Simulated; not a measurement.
# N2Te2Eu2, PBE +U: a self-consistent calculation at fixed positions

Program: an electronic-structure code (development build), plane waves with its own PAW datasets. The cell is a known structure type with other elements put in, at an estimated volume. It was generated, and needn't be a real material.

## Input

Lengths are in Å, energies in eV and positions fractional. Keys for the starting density, mixing and convergence are left out.

```yaml
crystal:
  lattice:
    - [4.11505087, 0.0, 0.0]
    - [0.0, 4.11505087, 0.0]
    - [0.0, 0.0, 7.97768967]
  atoms:
    - { symbol: "N", position: [0.0, 0.0, 0.0] }
    - { symbol: "N", position: [0.5, 0.5, 0.0] }
    - { symbol: Te, position: [0.5, 0.0, 0.624] }
    - { symbol: Te, position: [0.0, 0.5, 0.376] }
    - { symbol: Eu, position: [0.5, 0.0, 0.165] }
    - { symbol: Eu, position: [0.0, 0.5, 0.835] }
kpoints:
  mp_grid: { grid: [5, 5, 3], shift: [0.5, 0.5, 0.5] }
magnetization:
  spin_polarized: true
scf:
  occupations: { method: methfessel_paxton, width: 0.1676 }
hamiltonian:
  pseudopotentials: { kind: paw }
  xc: pbe
  hubbard: { projectors: atomic, sites: [{ species: Eu, l: f, u_eff: 7.1 }] }
total_charge: 1
basis:
  ecutwfc: 420
```

## Result

- Free energy: -32270.6286 eV per cell, -5378.4381 eV per atom (its zero depends on the PAW datasets)
- Energy extrapolated to zero smearing: -32270.6289 eV per cell
- Valence electrons: 75
- k-points at the start of the run: 38 (the crystal's symmetry wasn't imposed)
- Spin: collinear
- Total spin moment of the cell: about 0.0 μB

Electrons near each atom are the smooth valence density's integral over a sphere (radii in Å: N 1.02, Te 1.40, Eu 1.40). The spheres may overlap, only waves up to 11 Å⁻¹ are summed, and the values aren't ionic charges. The spin moments are the program's own, from other spheres that don't overlap.

| Atom | Electrons | Spin moment, μB |
|---|---|---|
| N 1 | 4.55 | 0.00 |
| N 2 | 4.55 | 0.00 |
| Te 3 | 13.87 | 0.02 |
| Te 4 | 13.87 | -0.02 |
| Eu 5 | 14.58 | 5.97 |
| Eu 6 | 14.58 | -5.97 |

Long-wave Fourier components of the smooth valence density, as its integral over the cell times exp(-iG·r), in electrons:

| h k l | d, Å | Re | Im |
|---|---|---|---|
| 0 0 1 | 7.978 | 4.41 | 0.00 |
| 0 0 2 | 3.989 | -2.77 | 0.00 |
| 0 1 1 | 3.657 | 0.00 | -3.84 |
| 0 1 -1 | 3.657 | 0.00 | 3.84 |
| 1 0 1 | 3.657 | 0.00 | 3.84 |
| 1 0 -1 | 3.657 | 0.00 | -3.84 |
| 1 1 0 | 2.910 | -29.9 | 0.00 |
| 1 -1 0 | 2.910 | -29.9 | 0.00 |
| 0 1 2 | 2.864 | 0.00 | -33.9 |
| 0 1 -2 | 2.864 | 0.00 | 33.9 |
| 1 0 2 | 2.864 | 0.00 | 33.9 |
| 1 0 -2 | 2.864 | 0.00 | -33.9 |
| 1 1 1 | 2.734 | 9.54 | 0.00 |
| 1 1 -1 | 2.734 | 9.54 | 0.00 |

This state isn't known to be the ground state.
